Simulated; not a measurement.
# AgCa2N2, PBE with spin-orbit coupling: a self-consistent calculation at fixed positions

Program: an electronic-structure code (development build), plane waves with its own PAW datasets. The cell is a known structure type with other elements put in, then strained and with its atoms displaced. It was generated, and needn't be a real material.

## Input

Lengths are in Å, energies in eV and positions fractional. Keys for the starting density, mixing and convergence are left out.

```yaml
crystal:
  lattice:
    - [0.05026, 3.462585, 0.068787]
    - [3.660826, 0.05026, -0.061281]
    - [1.963777, 1.634932, -6.785044]
  atoms:
    - { symbol: Ag, position: [0.001788, 0.000725, 0.010208] }
    - { symbol: Ca, position: [0.319997, 0.333945, 0.324589] }
    - { symbol: Ca, position: [0.659103, 0.678449, 0.664017] }
    - { symbol: "N", position: [0.148907, 0.148603, 0.703582] }
    - { symbol: "N", position: [0.85493, 0.878218, 0.28645] }
kpoints:
  mp_grid: { grid: [5, 5, 3], shift: [0.5, 0.5, 0.0] }
magnetization:
  noncollinear: true
  spin_orbit: true
scf:
  occupations: { method: gaussian, width: 0.0229 }
hamiltonian:
  pseudopotentials: { kind: paw_fr }
  xc: pbe
basis:
  ecutwfc: 420
```

## Result

- Free energy: -11996.3201 eV per cell, -2399.2640 eV per atom (its zero depends on the PAW datasets)
- Energy extrapolated to zero smearing: -11996.3197 eV per cell
- Valence electrons: 49
- k-points at the start of the run: 38
- Spin: spinor wavefunctions, with every site's spin moment under 0.01 μB

Electrons near each atom are the smooth valence density's integral over a sphere (radii in Å: Ag 1.40, Ca 1.40, N 1.02). The spheres may overlap, only waves up to 11 Å⁻¹ are summed, and the values aren't ionic charges.

| Atom | Electrons |
|---|---|
| Ag 1 | 18.45 |
| Ca 2 | 8.57 |
| Ca 3 | 8.54 |
| N 4 | 4.68 |
| N 5 | 4.82 |

Long-wave Fourier components of the smooth valence density, as its integral over the cell times exp(-iG·r), in electrons:

| h k l | d, Å | Re | Im |
|---|---|---|---|
| 0 0 1 | 6.782 | 6.51 | -1.48 |
| 0 1 1 | 3.562 | 11.4 | -1.17 |
| 0 1 0 | 3.503 | 13.1 | -0.27 |
| 0 0 2 | 3.391 | 0.27 | -2.64 |
| 1 0 0 | 3.384 | 12.2 | -0.61 |
| 1 0 1 | 3.322 | 11.6 | -1.59 |
| 0 1 2 | 2.892 | 16.7 | -1.12 |
| 1 0 -1 | 2.800 | 16.5 | 1.21 |
| 0 1 -1 | 2.799 | 16.7 | 0.59 |
| 1 0 2 | 2.698 | 15.9 | -0.49 |
| 1 1 1 | 2.551 | 26.4 | -0.66 |
| 1 -1 0 | 2.478 | 25.6 | 1.31 |
| 1 1 0 | 2.392 | 4.16 | -0.16 |
| 1 1 2 | 2.384 | 4.57 | -1.80 |

This state isn't known to be the ground state.
